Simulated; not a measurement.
# TbAl2Ge2, r2SCAN: a self-consistent calculation at fixed positions

Program: an electronic-structure code (development build), plane waves with its own PAW datasets. The cell is a slab in vacuum. It was generated, and needn't be a real material.

## Input

Lengths are in Å, energies in eV and positions fractional. Keys for the starting density, mixing and convergence are left out.

```yaml
crystal:
  lattice:
    - [4.196618, 0.0, 0.0]
    - [0.004922, 6.584406, 0.0]
    - [0.0, 0.0, 19.69894891]
  atoms:
    - { symbol: Tb, position: [0.617699, 0.939692, 0.5685049] }
    - { symbol: Al, position: [0.529618, 0.661423, 0.4407736] }
    - { symbol: Al, position: [0.043335, 0.360416, 0.49417677] }
    - { symbol: Ge, position: [0.593038, 0.264369, 0.4314951] }
    - { symbol: Ge, position: [0.061677, 0.725769, 0.49787993] }
kpoints:
  mp_grid: { grid: [4, 3, 1], shift: [0.5, 0.5, 0.0] }
magnetization:
  spin_polarized: false
scf:
  occupations: { method: gaussian, width: 0.0311 }
hamiltonian:
  pseudopotentials: { kind: paw }
  xc: r2scan
efield:
  axis: 3
  dipole_correction: true
basis:
  ecutwfc: 500
```

## Result

- Free energy: -19634.9868 eV per cell, -3926.9974 eV per atom (its zero depends on the PAW datasets)
- Energy extrapolated to zero smearing: -19634.9842 eV per cell
- Valence electrons: 53
- k-points at the start of the run: 6
- Spin: not polarised

Electrons near each atom are the smooth valence density's integral over a sphere (radii in Å: Tb 1.40, Al 1.40, Ge 1.40). The spheres may overlap, only waves up to 11 Å⁻¹ are summed, and the values aren't ionic charges.

| Atom | Electrons |
|---|---|
| Tb 1 | 16.76 |
| Al 2 | 2.05 |
| Al 3 | 2.08 |
| Ge 4 | 12.88 |
| Ge 5 | 13.30 |

Long-wave Fourier components of the smooth valence density, as its integral over the cell times exp(-iG·r), in electrons:

| h k l | d, Å | Re | Im |
|---|---|---|---|
| 0 0 1 | 19.699 | -49.0 | 0.59 |
| 0 0 2 | 9.850 | 38.4 | -0.99 |
| 0 1 0 | 6.584 | 9.83 | 6.09 |
| 0 0 3 | 6.566 | -24.2 | 1.12 |
| 0 1 1 | 6.245 | -15.7 | 0.65 |
| 0 1 -1 | 6.245 | -1.49 | -13.7 |
| 0 1 2 | 5.474 | 17.7 | -4.84 |
| 0 1 -2 | 5.474 | -7.35 | 20.4 |
| 0 0 4 | 4.925 | 9.91 | -0.94 |
| 0 1 3 | 4.649 | -15.8 | 5.65 |
| 0 1 -3 | 4.649 | 14.6 | -24.6 |
| 1 0 0 | 4.197 | -9.12 | 11.2 |
| 1 0 1 | 4.104 | 5.97 | -9.85 |
| 1 0 -1 | 4.104 | 8.48 | -9.66 |

This state isn't known to be the ground state.
